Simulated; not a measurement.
# Gd6Sb6, r2SCAN: a self-consistent calculation at fixed positions

Program: an electronic-structure code (development build), plane waves with its own PAW datasets. The cell is a slab in vacuum. It was generated, and needn't be a real material.

## Input

Lengths are in Å, energies in eV and positions fractional. Keys for the starting density, mixing and convergence are left out.

```yaml
crystal:
  lattice:
    - [4.342083, 0.0, 0.0]
    - [2.174295, -3.776348, 0.0]
    - [0.0, 0.0, 30.556355]
  atoms:
    - { symbol: Gd, position: [0.091345, 0.053315, 0.038294] }
    - { symbol: Gd, position: [0.462516, 0.349911, 0.146015] }
    - { symbol: Gd, position: [0.664075, 0.790937, 0.266735] }
    - { symbol: Gd, position: [0.109883, 0.060224, 0.3836] }
    - { symbol: Gd, position: [0.465865, 0.374944, 0.501947] }
    - { symbol: Gd, position: [0.670731, 0.708461, 0.623884] }
    - { symbol: Sb, position: [0.811228, 0.683039, 0.088147] }
    - { symbol: Sb, position: [0.026202, 0.151136, 0.210999] }
    - { symbol: Sb, position: [0.442929, 0.448283, 0.339498] }
    - { symbol: Sb, position: [0.706495, 0.80584, 0.439137] }
    - { symbol: Sb, position: [0.160954, 0.037451, 0.54686] }
    - { symbol: Sb, position: [0.403744, 0.396829, 0.672266] }
kpoints:
  mp_grid: { grid: [5, 5, 1], shift: [0.5, 0.5, 0.0] }
magnetization:
  spin_polarized: false
scf:
  occupations: { method: fermi_dirac }
  lower_state_search: standard
hamiltonian:
  pseudopotentials: { kind: paw }
  xc: r2scan
basis:
  ecutwfc: 500
```

## Result

- Free energy: -95032.6719 eV per cell, -7919.3893 eV per atom (its zero depends on the PAW datasets)
- Energy extrapolated to zero smearing: -95032.2599 eV per cell
- Valence electrons: 198
- k-points at the start of the run: 13
- Spin: not polarised

Electrons near each atom are the smooth valence density's integral over a sphere (radii in Å: Gd 1.40, Sb 1.40). The spheres may overlap, only waves up to 11 Å⁻¹ are summed, and the values aren't ionic charges.

| Atom | Electrons |
|---|---|
| Gd 1 | 15.91 |
| Gd 2 | 15.84 |
| Gd 3 | 15.80 |
| Gd 4 | 16.03 |
| Gd 5 | 15.95 |
| Gd 6 | 15.89 |
| Sb 7 | 13.46 |
| Sb 8 | 13.36 |
| Sb 9 | 13.40 |
| Sb 10 | 13.31 |
| Sb 11 | 13.37 |
| Sb 12 | 13.20 |

Long-wave Fourier components of the smooth valence density, as the integral over the cell of the density times exp(-iG·r), in electrons:

| h k l | d, Å | Re | Im |
|---|---|---|---|
| 0 0 1 | 30.556 | -44.3 | -58.4 |
| 0 0 2 | 15.278 | 15.2 | -38.9 |
| 0 0 3 | 10.185 | 9.42 | -11.3 |
| 0 0 4 | 7.639 | -14.3 | -6.15 |
| 0 0 5 | 6.111 | -4.34 | -20.5 |
| 0 0 6 | 5.093 | 9.51 | -14.6 |
| 0 0 7 | 4.365 | -22.9 | 12.1 |
| 0 0 8 | 3.820 | 11.2 | -21.3 |
| 0 1 0 | 3.776 | 4.51 | -4.73 |
| 1 1 0 | 3.766 | 2.58 | -13.2 |
| 1 0 0 | 3.763 | -17.9 | 0.98 |
| 0 1 1 | 3.748 | -1.64 | -14.7 |
| 0 1 -1 | 3.748 | 7.45 | 7.64 |
| 1 1 1 | 3.737 | -7.98 | -2.52 |

This state isn't known to be the ground state. Spin polarisation was switched off, and a magnetic state may lie much lower.
